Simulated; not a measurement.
# Co2FeSeS4, revPBE0: a self-consistent calculation at fixed positions

Program: an electronic-structure code (development build), plane waves with its own PAW datasets. The cell is a known structure type with other elements put in, at an estimated volume. It was generated, and needn't be a real material.

## Input

Lengths are in Å, energies in eV and positions fractional. Keys for the starting density, mixing and convergence are left out.

```yaml
crystal:
  lattice:
    - [0.0, 5.462342, 0.0]
    - [5.462342, 0.0, 0.0]
    - [2.731171, 2.731171, -5.390536]
  atoms:
    - { symbol: Co, position: [0.75, 0.25, 0.5] }
    - { symbol: Co, position: [0.25, 0.75, 0.5] }
    - { symbol: Fe, position: [0.0, 0.0, 0.0] }
    - { symbol: Se, position: [0.5, 0.5, 0.0] }
    - { symbol: S, position: [0.1345, 0.1345, 0.249] }
    - { symbol: S, position: [0.8655, 0.3835, 0.751] }
    - { symbol: S, position: [0.6165, 0.6165, 0.249] }
    - { symbol: S, position: [0.3835, 0.8655, 0.751] }
kpoints:
  mp_grid: { grid: [2, 2, 2], shift: [0, 0, 0] }
magnetization:
  spin_polarized: false
scf:
  occupations: { method: fermi_dirac }
hamiltonian:
  pseudopotentials: { kind: paw }
  xc: revpbe0
basis:
  ecutwfc: 420
```

## Result

The hybrid ran on the mesh above. Its free energy and density were then corrected to a 4×4×4 mesh, by adding the change that a revPBE run showed between the two meshes.

- Free energy: -23820.6501 eV per cell, -2977.5813 eV per atom (its zero depends on the PAW datasets)
- Valence electrons: 90
- k-points at the start of the run: 4
- Spin: not polarised

Electrons near each atom are the smooth valence density's integral over a sphere (radii in Å: Co 1.39, Fe 1.40, Se 1.40, S 1.32). The spheres may overlap, only waves up to 11 Å⁻¹ are summed, and the values aren't ionic charges.

| Atom | Electrons |
|---|---|
| Co 1 | 16.54 |
| Co 2 | 16.54 |
| Fe 3 | 15.41 |
| Se 4 | 15.22 |
| S 5 | 5.38 |
| S 6 | 5.38 |
| S 7 | 5.38 |
| S 8 | 5.38 |

Long-wave Fourier components of the smooth valence density, as its integral over the cell times exp(-iG·r), in electrons:

| h k l | d, Å | Re | Im |
|---|---|---|---|
| 0 0 1 | 5.391 | -2.53 | 0.00 |
| 0 1 0 | 4.873 | -0.20 | 0.00 |
| 0 1 1 | 4.873 | -0.20 | 0.00 |
| 1 0 0 | 4.873 | -0.20 | 0.00 |
| 1 0 1 | 4.873 | -0.20 | 0.00 |
| 1 1 1 | 3.862 | -2.88 | 0.00 |
| 1 -1 0 | 3.862 | -2.88 | 0.00 |
| 1 1 0 | 3.140 | 48.5 | -11.0 |
| 1 1 2 | 3.140 | 48.5 | 11.0 |
| 1 -1 1 | 3.140 | 48.5 | -11.0 |
| 1 -1 -1 | 3.140 | 48.5 | 11.0 |
| 0 1 2 | 3.002 | 1.13 | 0.00 |
| 0 1 -1 | 3.002 | 1.13 | 0.00 |
| 1 0 2 | 3.002 | 1.13 | 0.00 |

This state isn't known to be the ground state.
